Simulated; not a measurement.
# Eu3TaF6, r2SCAN: a self-consistent calculation at fixed positions

Program: an electronic-structure code (development build), plane waves with its own PAW datasets. The cell is a known structure type with other elements put in, then strained and with its atoms displaced. It was generated, and needn't be a real material.

## Input

Lengths are in Å, energies in eV and positions fractional. Keys for the starting density, mixing and convergence are left out.

```yaml
crystal:
  lattice:
    - [-0.003428, 4.238631, 4.231073]
    - [4.23994, -0.007324, 4.234969]
    - [4.235808, 4.238395, -0.003192]
  atoms:
    - { symbol: Eu, position: [0.50617, 0.502771, 0.49242] }
    - { symbol: Ta, position: [0.001846, 0.003034, 0.996453] }
    - { symbol: F, position: [0.754677, 0.247614, 0.249234] }
    - { symbol: F, position: [0.251444, 0.748853, 0.256672] }
    - { symbol: F, position: [0.252622, 0.744926, 0.754669] }
    - { symbol: F, position: [0.745317, 0.252151, 0.752492] }
    - { symbol: F, position: [0.249702, 0.246525, 0.745254] }
    - { symbol: F, position: [0.750942, 0.754451, 0.246894] }
    - { symbol: Eu, position: [0.257674, 0.24458, 0.242575] }
    - { symbol: Eu, position: [0.743661, 0.750104, 0.750239] }
kpoints:
  mp_grid: { grid: [4, 4, 4], shift: [0.5, 0.5, 0.5] }
magnetization:
  spin_polarized: false
scf:
  occupations: { method: fermi_dirac }
  lower_state_search: standard
hamiltonian:
  pseudopotentials: { kind: paw }
  xc: r2scan
basis:
  ecutwfc: 500
```

## Result

- Free energy: -41125.0411 eV per cell, -4112.5041 eV per atom (its zero depends on the PAW datasets)
- Energy extrapolated to zero smearing: -41124.7026 eV per cell
- Valence electrons: 106
- k-points at the start of the run: 32
- Spin: not polarised

Electrons near each atom are the smooth valence density's integral over a sphere (radii in Å: Eu 1.40, Ta 1.40, F 0.96). The spheres may overlap, only waves up to 11 Å⁻¹ are summed, and the values aren't ionic charges.

| Atom | Electrons |
|---|---|
| Eu 1 | 15.41 |
| Ta 2 | 11.51 |
| F 3 | 6.80 |
| F 4 | 6.80 |
| F 5 | 6.79 |
| F 6 | 6.79 |
| F 7 | 6.79 |
| F 8 | 6.80 |
| Eu 9 | 14.86 |
| Eu 10 | 14.86 |

Long-wave Fourier components of the smooth valence density, as its integral over the cell times exp(-iG·r), in electrons:

| h k l | d, Å | Re | Im |
|---|---|---|---|
| 0 1 0 | 4.900 | -2.93 | 0.05 |
| 1 0 0 | 4.894 | -4.75 | 0.39 |
| 0 0 1 | 4.894 | -2.83 | -0.39 |
| 1 1 1 | 4.889 | -3.23 | 0.04 |
| 1 0 1 | 4.242 | 9.03 | -0.18 |
| 0 1 1 | 4.240 | 9.06 | -0.83 |
| 1 1 0 | 4.235 | 9.04 | -1.14 |
| 1 -1 0 | 3.001 | 25.1 | -0.20 |
| 0 1 -1 | 2.999 | 25.1 | -0.62 |
| 1 2 1 | 2.996 | 25.0 | 0.01 |
| 1 1 2 | 2.996 | 25.0 | 2.88 |
| 1 0 -1 | 2.996 | 24.9 | -0.76 |
| 2 1 1 | 2.994 | 25.0 | -0.43 |
| 1 -1 1 | 2.560 | -3.17 | -0.05 |

This state isn't known to be the ground state.
